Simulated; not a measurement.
# ZnCl2, PBE: a self-consistent calculation at fixed positions

Program: an electronic-structure code (development build), plane waves with its own PAW datasets. The cell is a known structure type with other elements put in, then strained and with its atoms displaced. It was generated, and needn't be a real material.

## Input

Lengths are in Å, energies in eV and positions fractional. Keys for the starting density, mixing and convergence are left out.

```yaml
crystal:
  lattice:
    - [3.80454, -0.011493, -0.0739]
    - [-1.912223, 3.268181, 0.024428]
    - [-0.111064, -2.197981, 5.819989]
  atoms:
    - { symbol: Zn, position: [0.022365, 0.000176, 0.98544] }
    - { symbol: Cl, position: [0.385288, 0.518405, 0.720329] }
    - { symbol: Cl, position: [0.710961, 0.59404, 0.212719] }
kpoints:
  mp_grid: { grid: [6, 6, 3], shift: [0.0, 0.0, 0.0] }
magnetization:
  spin_polarized: false
scf:
  occupations: { method: fermi_dirac }
  lower_state_search: "off"
hamiltonian:
  pseudopotentials: { kind: paw }
  xc: pbe
basis:
  ecutwfc: 420
```

## Result

- Free energy: -5480.8400 eV per cell, -1826.9467 eV per atom (its zero depends on the PAW datasets)
- Energy extrapolated to zero smearing: -5480.8400 eV per cell
- Valence electrons: 26
- k-points at the start of the run: 56
- Spin: not polarised

Electrons near each atom are the smooth valence density's integral over a sphere (radii in Å: Zn 1.40, Cl 1.28). The spheres may overlap, only waves up to 11 Å⁻¹ are summed, and the values aren't ionic charges.

| Atom | Electrons |
|---|---|
| Zn 1 | 11.08 |
| Cl 2 | 6.18 |
| Cl 3 | 6.22 |

Long-wave Fourier components of the smooth valence density, as its integral over the cell times exp(-iG·r), in electrons:

| h k l | d, Å | Re | Im |
|---|---|---|---|
| 0 0 1 | 5.808 | 10.7 | 1.08 |
| 1 -1 0 | 3.255 | 14.1 | -0.92 |
| 0 1 -1 | 3.211 | 6.89 | 0.28 |
| 1 0 0 | 3.198 | 4.66 | 0.02 |
| 1 0 -1 | 3.106 | 2.69 | 1.22 |
| 1 -1 1 | 3.051 | 3.73 | -1.66 |
| 0 1 0 | 3.047 | 1.86 | 2.45 |
| 0 0 2 | 2.904 | 2.03 | -1.22 |
| 1 -1 -1 | 2.667 | 11.9 | -2.47 |
| 0 1 -2 | 2.621 | 11.4 | -5.14 |
| 1 0 1 | 2.571 | 12.1 | -0.80 |
| 1 0 -2 | 2.434 | 8.71 | -3.84 |
| 0 1 1 | 2.372 | 8.14 | 0.54 |
| 1 -1 2 | 2.358 | 4.24 | -1.24 |

This state isn't known to be the ground state.
